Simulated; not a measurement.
# N2C4S2H4, r2SCAN: a self-consistent calculation at fixed positions

Program: an electronic-structure code (development build), plane waves with its own PAW datasets. The system is an isolated atom, molecule or cluster in a periodic box.

## Input

Lengths are in Å, energies in eV and positions fractional. Keys for the starting density, mixing and convergence are left out.

```yaml
crystal:
  lattice:
    - [12.84502, 0.0, 0.0]
    - [0.0, 9.820624, 0.0]
    - [0.0, 0.0, 11.424399]
  atoms:
    - { symbol: "N", position: [0.550542681, 0.387895969, 0.629544232] }
    - { symbol: C, position: [0.637708972, 0.414926011, 0.562203488] }
    - { symbol: C, position: [0.629981766, 0.458966946, 0.446315221] }
    - { symbol: C, position: [0.531034156, 0.481921841, 0.398630939] }
    - { symbol: "N", position: [0.442440634, 0.452040994, 0.472055181] }
    - { symbol: C, position: [0.456366703, 0.406912011, 0.586889078] }
    - { symbol: S, position: [0.351043887, 0.366123166, 0.672192417] }
    - { symbol: S, position: [0.279918439, 0.545347033, 0.664096041] }
    - { symbol: H, position: [0.720081561, 0.401517504, 0.60035085] }
    - { symbol: H, position: [0.696636491, 0.488339819, 0.395704941] }
    - { symbol: H, position: [0.510850399, 0.521178687, 0.314726221] }
    - { symbol: H, position: [0.351515456, 0.633876834, 0.685273779] }
kpoints:
  mp_grid: { grid: [1, 1, 1], shift: [0.0, 0.0, 0.0] }
magnetization:
  spin_polarized: false
scf:
  occupations: { method: fermi_dirac, width: 0.0236 }
  lower_state_search: "off"
hamiltonian:
  pseudopotentials: { kind: paw }
  xc: r2scan
basis:
  ecutwfc: 500
```

## Result

- Free energy: -3649.1027 eV per cell, -304.0919 eV per atom (its zero depends on the PAW datasets)
- Energy extrapolated to zero smearing: -3649.1027 eV per cell
- Valence electrons: 42
- k-points at the start of the run: 1
- Spin: not polarised

Electrons near each atom are the smooth valence density's integral over a sphere (radii in Å: N 1.02, C 1.06, S 1.32, H 0.66). The spheres may overlap, only waves up to 11 Å⁻¹ are summed, and the values aren't ionic charges.

| Atom | Electrons |
|---|---|
| N 1 | 5.45 |
| C 2 | 4.62 |
| C 3 | 4.71 |
| C 4 | 4.57 |
| N 5 | 5.23 |
| C 6 | 4.91 |
| S 7 | 5.81 |
| S 8 | 5.73 |
| H 9 | 0.80 |
| H 10 | 0.89 |
| H 11 | 0.90 |
| H 12 | 0.82 |

Long-wave Fourier components of the smooth valence density, as its integral over the cell times exp(-iG·r), in electrons:

| h k l | d, Å | Re | Im |
|---|---|---|---|
| 1 0 0 | 12.845 | -28.4 | -3.97 |
| 0 0 1 | 11.424 | -29.5 | 12.4 |
| 0 1 0 | 9.821 | -34.4 | -12.4 |
| 1 0 1 | 8.537 | 29.4 | -6.12 |
| 1 0 -1 | 8.537 | 12.7 | 5.05 |
| 1 1 0 | 7.802 | 24.8 | 12.6 |
| 1 -1 0 | 7.802 | 21.8 | -7.75 |
| 0 1 1 | 7.447 | 29.8 | 0.97 |
| 0 1 -1 | 7.447 | 19.5 | 17.6 |
| 1 1 1 | 6.443 | -30.3 | -3.55 |
| 1 1 -1 | 6.443 | -8.28 | -9.75 |
| 1 -1 1 | 6.443 | -18.3 | 11.4 |
| 1 -1 -1 | 6.443 | -13.9 | 5.36 |
| 2 0 0 | 6.423 | 5.48 | 0.14 |

This state isn't known to be the ground state.
